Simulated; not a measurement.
# Mo4Ta4N3, BLYP: a self-consistent calculation at fixed positions

Program: an electronic-structure code (development build), plane waves with its own PAW datasets. The cell is a crystal's, with a point defect. It was generated, and needn't be a real material.

## Input

Lengths are in Å, energies in eV and positions fractional. Keys for the starting density, mixing and convergence are left out.

```yaml
crystal:
  lattice:
    - [6.224038, 0.08861, -0.015587]
    - [0.044305, 3.161764, 0.075484]
    - [3.092289, 0.235403, 7.995827]
  atoms:
    - { symbol: Mo, position: [0.044357, 0.497447, 0.906997] }
    - { symbol: Mo, position: [0.55641, 0.50081, 0.898954] }
    - { symbol: Mo, position: [0.200706, 0.990406, 0.105672] }
    - { symbol: Mo, position: [0.704169, 0.002281, 0.093114] }
    - { symbol: Ta, position: [0.324944, 0.505464, 0.334952] }
    - { symbol: Ta, position: [0.816967, 0.507323, 0.339977] }
    - { symbol: Ta, position: [0.413633, 0.980018, 0.666718] }
    - { symbol: Ta, position: [0.915457, 0.991523, 0.667004] }
    - { symbol: "N", position: [0.188068, 0.505365, 0.619008] }
    - { symbol: "N", position: [0.055806, 0.993945, 0.382257] }
    - { symbol: "N", position: [0.556045, 0.020572, 0.374265] }
kpoints:
  mp_grid: { grid: [3, 6, 3], shift: [0.0, 0.5, 0.5] }
magnetization:
  spin_polarized: false
scf:
  occupations: { method: fermi_dirac }
  lower_state_search: "off"
hamiltonian:
  pseudopotentials: { kind: paw }
  xc: blyp
basis:
  ecutwfc: 420
```

## Result

- Free energy: -60862.4603 eV per cell, -5532.9509 eV per atom (its zero depends on the PAW datasets)
- Energy extrapolated to zero smearing: -60862.3619 eV per cell
- Valence electrons: 123
- k-points at the start of the run: 27
- Spin: not polarised

Electrons near each atom are the smooth valence density's integral over a sphere (radii in Å: Mo 1.40, Ta 1.40, N 1.02). The spheres may overlap, only waves up to 11 Å⁻¹ are summed, and the values aren't ionic charges.

| Atom | Electrons |
|---|---|
| Mo 1 | 12.83 |
| Mo 2 | 12.78 |
| Mo 3 | 12.84 |
| Mo 4 | 12.89 |
| Ta 5 | 11.38 |
| Ta 6 | 11.29 |
| Ta 7 | 11.20 |
| Ta 8 | 11.24 |
| N 9 | 5.00 |
| N 10 | 5.02 |
| N 11 | 5.04 |

Long-wave Fourier components of the smooth valence density, as its integral over the cell times exp(-iG·r), in electrons:

| h k l | d, Å | Re | Im |
|---|---|---|---|
| 0 0 1 | 7.997 | 7.69 | -3.24 |
| 1 0 0 | 5.811 | 1.78 | -3.05 |
| 1 0 1 | 5.787 | 0.95 | 5.07 |
| 1 0 -1 | 4.060 | -2.16 | 2.48 |
| 1 0 2 | 4.037 | -3.90 | -0.92 |
| 0 0 2 | 3.998 | -2.91 | 4.17 |
| 0 1 0 | 3.158 | 3.39 | 1.95 |
| 2 0 1 | 3.111 | -3.51 | 1.19 |
| 0 1 1 | 2.986 | -2.80 | -2.82 |
| 2 0 0 | 2.905 | 0.36 | -2.88 |
| 2 0 2 | 2.893 | 3.95 | 2.02 |
| 0 1 -1 | 2.890 | -1.55 | 1.91 |
| 1 0 -2 | 2.852 | 5.37 | 2.67 |
| 1 0 3 | 2.838 | 3.54 | 0.35 |

This state isn't known to be the ground state.
